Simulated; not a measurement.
# CdCrF6, r2SCAN: a self-consistent calculation at fixed positions

Program: an electronic-structure code (development build), plane waves with its own PAW datasets. The cell matches entry 1525283 of the Crystallography Open Database, at 1.048 times its volume per atom.

## Input

Lengths are in Å, energies in eV and positions fractional. Keys for the starting density, mixing and convergence are left out.

```yaml
crystal:
  lattice:
    - [2.61040341, 1.50711692, 4.76542855]
    - [-2.61040341, 1.50711692, 4.76542855]
    - [0.0, -3.01423384, 4.76542855]
  atoms:
    - { symbol: Cd, position: [0.5, 0.5, 0.5] }
    - { symbol: Cr, position: [0.0, 0.0, 0.0] }
    - { symbol: F, position: [0.22, 0.63, 0.925] }
    - { symbol: F, position: [0.925, 0.22, 0.63] }
    - { symbol: F, position: [0.63, 0.925, 0.22] }
    - { symbol: F, position: [0.78, 0.37, 0.075] }
    - { symbol: F, position: [0.075, 0.78, 0.37] }
    - { symbol: F, position: [0.37, 0.075, 0.78] }
kpoints:
  mp_grid: { grid: [4, 4, 4], shift: [0.0, 0.0, 0.0] }
magnetization:
  spin_polarized: true
scf:
  occupations: { method: fermi_dirac }
hamiltonian:
  pseudopotentials: { kind: paw }
  xc: r2scan
basis:
  ecutwfc: 500
```

## Result

- Free energy: -16513.0862 eV per cell, -2064.1358 eV per atom (its zero depends on the PAW datasets)
- Energy extrapolated to zero smearing: -16513.0762 eV per cell
- Valence electrons: 76
- k-points at the start of the run: 14
- Spin: collinear
- Total spin moment of the cell: about 2.0 μB

Electrons near each atom are the smooth valence density's integral over a sphere (radii in Å: Cd 1.40, Cr 1.40, F 0.96). The spheres may overlap, only waves up to 11 Å⁻¹ are summed, and the values aren't ionic charges. The spin moments are the program's own, from other spheres that don't overlap.

| Atom | Electrons | Spin moment, μB |
|---|---|---|
| Cd 1 | 18.47 | 0.00 |
| Cr 2 | 14.46 | 1.69 |
| F 3 | 6.72 | 0.00 |
| F 4 | 6.72 | 0.00 |
| F 5 | 6.72 | 0.00 |
| F 6 | 6.72 | 0.00 |
| F 7 | 6.72 | 0.00 |
| F 8 | 6.72 | 0.00 |

Long-wave Fourier components of the smooth valence density, as its integral over the cell times exp(-iG·r), in electrons:

| h k l | d, Å | Re | Im |
|---|---|---|---|
| 1 1 1 | 4.765 | 0.77 | 0.00 |
| 0 0 1 | 4.311 | -0.21 | 0.00 |
| 0 1 0 | 4.311 | -0.21 | 0.00 |
| 1 0 0 | 4.311 | -0.21 | 0.00 |
| 1 1 0 | 3.821 | 28.6 | 0.00 |
| 0 1 1 | 3.821 | 28.6 | 0.00 |
| 1 0 1 | 3.821 | 28.6 | 0.00 |
| 1 1 2 | 2.804 | 20.1 | 0.00 |
| 1 2 1 | 2.804 | 20.1 | 0.00 |
| 2 1 1 | 2.804 | 20.1 | 0.00 |
| 0 1 -1 | 2.610 | 6.34 | 0.00 |
| 1 0 -1 | 2.610 | 6.34 | 0.00 |
| 1 -1 0 | 2.610 | 6.34 | 0.00 |
| 1 2 2 | 2.417 | -6.64 | 0.00 |

This state isn't known to be the ground state.
